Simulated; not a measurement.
# V2Ti4O8, PBE +U: a self-consistent calculation at fixed positions

Program: an electronic-structure code (development build), plane waves with its own PAW datasets. The cell is a known structure type with other elements put in, at an estimated volume. It was generated, and needn't be a real material.

## Input

Lengths are in Å, energies in eV and positions fractional. Keys for the starting density, mixing and convergence are left out.

```yaml
crystal:
  lattice:
    - [0.0, 4.02043672, 4.02043672]
    - [4.02043672, 0.0, 4.02043672]
    - [4.02043672, 4.02043672, 0.0]
  atoms:
    - { symbol: V, position: [0.125, 0.125, 0.125], spin: 2.0 }
    - { symbol: V, position: [0.875, 0.875, 0.875], spin: -2.0 }
    - { symbol: Ti, position: [0.5, 0.5, 0.5], spin: 1.0 }
    - { symbol: Ti, position: [0.0, 0.5, 0.5], spin: -1.0 }
    - { symbol: Ti, position: [0.5, 0.5, 0.0], spin: 1.0 }
    - { symbol: Ti, position: [0.5, 0.0, 0.5], spin: -1.0 }
    - { symbol: O, position: [0.2646, 0.2646, 0.2646] }
    - { symbol: O, position: [0.2938, 0.7354, 0.7354] }
    - { symbol: O, position: [0.2646, 0.2646, 0.7062] }
    - { symbol: O, position: [0.7354, 0.2938, 0.7354] }
    - { symbol: O, position: [0.7062, 0.2646, 0.2646] }
    - { symbol: O, position: [0.7354, 0.7354, 0.7354] }
    - { symbol: O, position: [0.2646, 0.7062, 0.2646] }
    - { symbol: O, position: [0.7354, 0.7354, 0.2938] }
kpoints:
  mp_grid: { grid: [4, 4, 4], shift: [0.0, 0.0, 0.0] }
magnetization:
  spin_polarized: true
scf:
  occupations: { method: fermi_dirac }
hamiltonian:
  pseudopotentials: { kind: paw }
  xc: pbe
  hubbard:
    projectors: all-electron-ortho-atomic
    sites:
      - { species: Ti, l: d, u_eff: 3.64 }
      - { species: V, l: d, u_eff: 4.68 }
basis:
  ecutwfc: 420
```

## Result

- Free energy: -20354.5855 eV per cell, -1453.8990 eV per atom (its zero depends on the PAW datasets)
- Energy extrapolated to zero smearing: -20354.5850 eV per cell
- Valence electrons: 122
- k-points at the start of the run: 36 (the crystal's symmetry wasn't imposed)
- Spin: collinear
- Total spin moment of the cell: about 0.0 μB

Electrons near each atom are the smooth valence density's integral over a sphere (radii in Å: V 1.40, Ti 1.40, O 0.95). The spheres may overlap, only waves up to 11 Å⁻¹ are summed, and the values aren't ionic charges. The spin moments are the program's own, from other spheres that don't overlap.

| Atom | Electrons | Spin moment, μB |
|---|---|---|
| V 1 | 12.83 | 2.02 |
| V 2 | 12.84 | -2.02 |
| Ti 3 | 12.88 | 0.58 |
| Ti 4 | 12.90 | -0.58 |
| Ti 5 | 12.88 | 0.60 |
| Ti 6 | 12.89 | -0.59 |
| O 7 | 6.00 | 0.01 |
| O 8 | 6.00 | -0.03 |
| O 9 | 6.00 | -0.01 |
| O 10 | 6.00 | 0.03 |
| O 11 | 6.00 | -0.03 |
| O 12 | 6.00 | 0.00 |
| O 13 | 6.00 | 0.03 |
| O 14 | 6.00 | -0.01 |

Long-wave Fourier components of the smooth valence density, as its integral over the cell times exp(-iG·r), in electrons:

| h k l | d, Å | Re | Im |
|---|---|---|---|
| 0 0 1 | 4.642 | -9.84 | 0.00 |
| 0 1 0 | 4.642 | -9.96 | 0.04 |
| 1 0 0 | 4.642 | -9.95 | -0.03 |
| 1 1 1 | 4.642 | 9.87 | 0.00 |
| 1 0 1 | 4.020 | -0.03 | 0.00 |
| 1 1 0 | 4.020 | -0.15 | 0.00 |
| 1 2 1 | 2.843 | -17.2 | -0.06 |
| 2 1 1 | 2.843 | -17.3 | 0.05 |
| 0 1 -1 | 2.843 | 17.3 | 0.05 |
| 1 0 -1 | 2.843 | 17.2 | -0.06 |
| 1 1 2 | 2.843 | -17.3 | -0.01 |
| 1 -1 0 | 2.843 | 17.1 | -0.12 |
| 0 1 2 | 2.424 | -20.8 | -0.01 |
| 0 2 1 | 2.424 | -20.9 | -0.07 |

A later search on this cell and these settings reached a state 2.0 meV per atom lower, so the state above isn't the ground state.
